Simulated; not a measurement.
# H8Cl2N4Zn, a composed functional: a self-consistent calculation at fixed positions

Program: an electronic-structure code (development build), plane waves with its own PAW datasets. The cell is strained, with displaced atoms. It was generated, and needn't be a real material.

## Input

Lengths are in Å, energies in eV and positions fractional. Keys for the starting density, mixing and convergence are left out.

```yaml
crystal:
  lattice:
    - [4.508048, 3.827296, -0.051321]
    - [4.488844, -3.805498, -0.019395]
    - [1.137929, 0.018722, -3.877206]
  atoms:
    - { symbol: H, position: [0.320161, 0.006622, 0.464145] }
    - { symbol: H, position: [0.002273, 0.684366, 0.524551] }
    - { symbol: H, position: [0.662661, 0.000303, 0.548898] }
    - { symbol: H, position: [0.00356, 0.321927, 0.465899] }
    - { symbol: Cl, position: [0.289972, 0.291303, 0.991519] }
    - { symbol: Cl, position: [0.712636, 0.709703, 0.995007] }
    - { symbol: "N", position: [0.236792, 0.856057, 0.620104] }
    - { symbol: "N", position: [0.142798, 0.76166, 0.38383] }
    - { symbol: "N", position: [0.76079, 0.13366, 0.388307] }
    - { symbol: "N", position: [0.857079, 0.245701, 0.614767] }
    - { symbol: H, position: [0.386044, 0.733385, 0.670255] }
    - { symbol: H, position: [0.260967, 0.623003, 0.327369] }
    - { symbol: H, position: [0.622912, 0.261899, 0.343013] }
    - { symbol: H, position: [0.736738, 0.382411, 0.671831] }
    - { symbol: Zn, position: [0.000749, 0.999262, 0.016136] }
kpoints:
  mp_grid: { grid: [3, 3, 5], shift: [0.5, 0.0, 0.0] }
magnetization:
  spin_polarized: false
scf:
  occupations: { method: fermi_dirac, width: 0.0505 }
  lower_state_search: "off"
hamiltonian:
  pseudopotentials: { kind: paw }
  xc: { exchange: r2scan, correlation: pbe }
basis:
  ecutwfc: 500
```

## Result

- Free energy: -7166.1087 eV per cell, -477.7406 eV per atom (its zero depends on the PAW datasets)
- Energy extrapolated to zero smearing: -7166.1087 eV per cell
- Valence electrons: 54
- k-points at the start of the run: 23
- Spin: not polarised

Electrons near each atom are the smooth valence density's integral over a sphere (radii in Å: H 0.66, Cl 1.28, N 1.02, Zn 1.40). The spheres may overlap, only waves up to 11 Å⁻¹ are summed, and the values aren't ionic charges.

| Atom | Electrons |
|---|---|
| H 1 | 0.85 |
| H 2 | 0.99 |
| H 3 | 0.89 |
| H 4 | 0.93 |
| Cl 5 | 6.28 |
| Cl 6 | 6.27 |
| N 7 | 5.43 |
| N 8 | 5.57 |
| N 9 | 5.44 |
| N 10 | 5.46 |
| H 11 | 0.87 |
| H 12 | 0.97 |
| H 13 | 0.94 |
| H 14 | 0.98 |
| Zn 15 | 11.58 |

Long-wave Fourier components of the smooth valence density, as its integral over the cell times exp(-iG·r), in electrons:

| h k l | d, Å | Re | Im |
|---|---|---|---|
| 1 0 0 | 5.719 | 13.6 | -0.04 |
| 0 1 0 | 5.706 | 13.5 | 0.23 |
| 1 1 0 | 4.306 | 15.0 | 0.18 |
| 0 0 1 | 3.868 | 3.40 | -0.39 |
| 1 -1 0 | 3.816 | 4.38 | -0.17 |
| 1 0 1 | 3.547 | 3.47 | -1.25 |
| 0 1 1 | 3.519 | 3.60 | -1.00 |
| 1 1 1 | 3.409 | -0.29 | -1.15 |
| 0 1 -1 | 2.957 | 2.27 | 1.12 |
| 1 0 -1 | 2.945 | 2.60 | 0.83 |
| 2 0 0 | 2.860 | -6.03 | -0.21 |
| 0 2 0 | 2.853 | -5.77 | 0.29 |
| 1 -1 1 | 2.728 | 22.3 | -0.86 |
| 1 -1 -1 | 2.705 | 22.0 | 0.62 |

This state isn't known to be the ground state.
